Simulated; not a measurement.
# Sc3Ag3Sn3, PBE: a self-consistent calculation at fixed positions

Program: an electronic-structure code (development build), plane waves with its own PAW datasets. The cell is strained, with displaced atoms. It was generated, and needn't be a real material.

## Input

Lengths are in Å, energies in eV and positions fractional. Keys for the starting density, mixing and convergence are left out.

```yaml
crystal:
  lattice:
    - [3.416042, 5.940554, 0.00857]
    - [-3.414062, 5.939411, 0.036737]
    - [-0.017257, 0.016027, 4.209145]
  atoms:
    - { symbol: Sc, position: [0.559995, 0.44693, 0.523766] }
    - { symbol: Sc, position: [0.428733, 0.013235, 0.492479] }
    - { symbol: Sc, position: [0.987995, 0.581587, 0.471548] }
    - { symbol: Ag, position: [0.266288, 0.753354, 0.990185] }
    - { symbol: Ag, position: [0.759589, 0.990175, 0.010755] }
    - { symbol: Ag, position: [0.009827, 0.240715, 0.985064] }
    - { symbol: Sn, position: [0.669334, 0.652642, 0.999984] }
    - { symbol: Sn, position: [0.327169, 0.337175, 0.994214] }
    - { symbol: Sn, position: [0.009473, 0.991772, 0.495169] }
kpoints:
  mp_grid: { grid: [3, 3, 4], shift: [0.5, 0.0, 0.0] }
magnetization:
  spin_polarized: false
scf:
  occupations: { method: fermi_dirac, width: 0.108 }
  lower_state_search: "off"
hamiltonian:
  pseudopotentials: { kind: paw }
  xc: pbe
basis:
  ecutwfc: 420
```

## Result

- Free energy: -47254.5824 eV per cell, -5250.5092 eV per atom (its zero depends on the PAW datasets)
- Energy extrapolated to zero smearing: -47254.5448 eV per cell
- Valence electrons: 132
- k-points at the start of the run: 19
- Spin: not polarised

Electrons near each atom are the smooth valence density's integral over a sphere (radii in Å: Sc 1.40, Ag 1.40, Sn 1.40). The spheres may overlap, only waves up to 11 Å⁻¹ are summed, and the values aren't ionic charges.

| Atom | Electrons |
|---|---|
| Sc 1 | 9.60 |
| Sc 2 | 9.56 |
| Sc 3 | 9.59 |
| Ag 4 | 18.43 |
| Ag 5 | 18.31 |
| Ag 6 | 18.38 |
| Sn 7 | 12.73 |
| Sn 8 | 12.65 |
| Sn 9 | 12.57 |

Long-wave Fourier components of the smooth valence density, as the integral over the cell of the density times exp(-iG·r), in electrons:

| h k l | d, Å | Re | Im |
|---|---|---|---|
| 1 1 0 | 5.940 | 9.48 | -2.45 |
| 1 0 0 | 5.922 | 8.98 | -1.72 |
| 0 1 0 | 5.920 | 9.45 | 2.01 |
| 0 0 1 | 4.209 | 32.2 | 0.79 |
| 0 1 1 | 3.448 | 3.06 | -1.97 |
| 1 1 1 | 3.447 | 4.20 | 0.84 |
| 1 0 -1 | 3.436 | -0.48 | 0.86 |
| 2 1 0 | 3.426 | 1.45 | -15.6 |
| 1 0 1 | 3.425 | 2.93 | -1.61 |
| 1 2 0 | 3.425 | 5.23 | 18.7 |
| 1 1 -1 | 3.422 | -0.80 | -4.99 |
| 1 -1 0 | 3.415 | 10.3 | 15.0 |
| 0 1 -1 | 3.413 | -0.37 | 1.09 |
| 2 2 0 | 2.970 | 1.11 | -5.10 |

This state isn't known to be the ground state.
